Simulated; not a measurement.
# F6NaMnCs2, LDA: a self-consistent calculation at fixed positions

Program: an electronic-structure code (development build), plane waves with its own PAW datasets. The cell is strained, with displaced atoms. It was generated, and needn't be a real material.

## Input

Lengths are in Å, energies in eV and positions fractional. Keys for the starting density, mixing and convergence are left out.

```yaml
crystal:
  lattice:
    - [-0.011445, 4.430965, 4.355221]
    - [4.544829, -0.115797, 4.459573]
    - [4.545209, 4.535698, -0.116178]
  atoms:
    - { symbol: F, position: [0.732858, 0.200597, 0.241378] }
    - { symbol: F, position: [0.168991, 0.771589, 0.270567] }
    - { symbol: F, position: [0.216574, 0.789106, 0.752555] }
    - { symbol: F, position: [0.785868, 0.23493, 0.775748] }
    - { symbol: F, position: [0.221931, 0.230691, 0.758515] }
    - { symbol: F, position: [0.780106, 0.78409, 0.233187] }
    - { symbol: Na, position: [0.496706, 0.473097, 0.487167] }
    - { symbol: Mn, position: [0.024284, 0.992663, 0.002487] }
    - { symbol: Cs, position: [0.242145, 0.254434, 0.267305] }
    - { symbol: Cs, position: [0.76701, 0.743484, 0.753922] }
kpoints:
  mp_grid: { grid: [4, 4, 4], shift: [0.0, 0.0, 0.5] }
magnetization:
  spin_polarized: false
scf:
  occupations: { method: fermi_dirac }
  lower_state_search: "off"
hamiltonian:
  pseudopotentials: { kind: paw }
  xc: lda
basis:
  ecutwfc: 420
```

## Result

- Free energy: -21087.2463 eV per cell, -2108.7246 eV per atom (its zero depends on the PAW datasets)
- Energy extrapolated to zero smearing: -21087.0559 eV per cell
- Valence electrons: 84
- k-points at the start of the run: 32
- Spin: not polarised

Electrons near each atom are the smooth valence density's integral over a sphere (radii in Å: F 0.96, Na 1.40, Mn 1.40, Cs 1.40). The spheres may overlap, only waves up to 11 Å⁻¹ are summed, and the values aren't ionic charges.

| Atom | Electrons |
|---|---|
| F 1 | 6.63 |
| F 2 | 6.65 |
| F 3 | 6.62 |
| F 4 | 6.61 |
| F 5 | 6.65 |
| F 6 | 6.62 |
| Na 7 | 8.21 |
| Mn 8 | 14.58 |
| Cs 9 | 6.67 |
| Cs 10 | 6.67 |

Long-wave Fourier components of the smooth valence density, as its integral over the cell times exp(-iG·r), in electrons:

| h k l | d, Å | Re | Im |
|---|---|---|---|
| 0 0 1 | 5.303 | 6.25 | -0.76 |
| 0 1 0 | 5.302 | 12.0 | -0.77 |
| 1 0 0 | 5.140 | 13.4 | -1.28 |
| 1 1 1 | 5.122 | 15.4 | -3.00 |
| 0 1 1 | 4.551 | 22.0 | -0.10 |
| 1 0 1 | 4.537 | 22.3 | 2.30 |
| 1 1 0 | 4.462 | 21.4 | 4.85 |
| 0 1 -1 | 3.262 | 13.2 | 1.33 |
| 1 -1 0 | 3.217 | 14.6 | -5.87 |
| 1 1 2 | 3.209 | 13.4 | -0.78 |
| 1 0 -1 | 3.190 | 12.0 | 0.21 |
| 1 2 1 | 3.182 | 14.8 | -0.53 |
| 2 1 1 | 3.106 | 14.0 | 1.62 |
| 1 -1 1 | 2.772 | 2.10 | -1.28 |

This state isn't known to be the ground state.
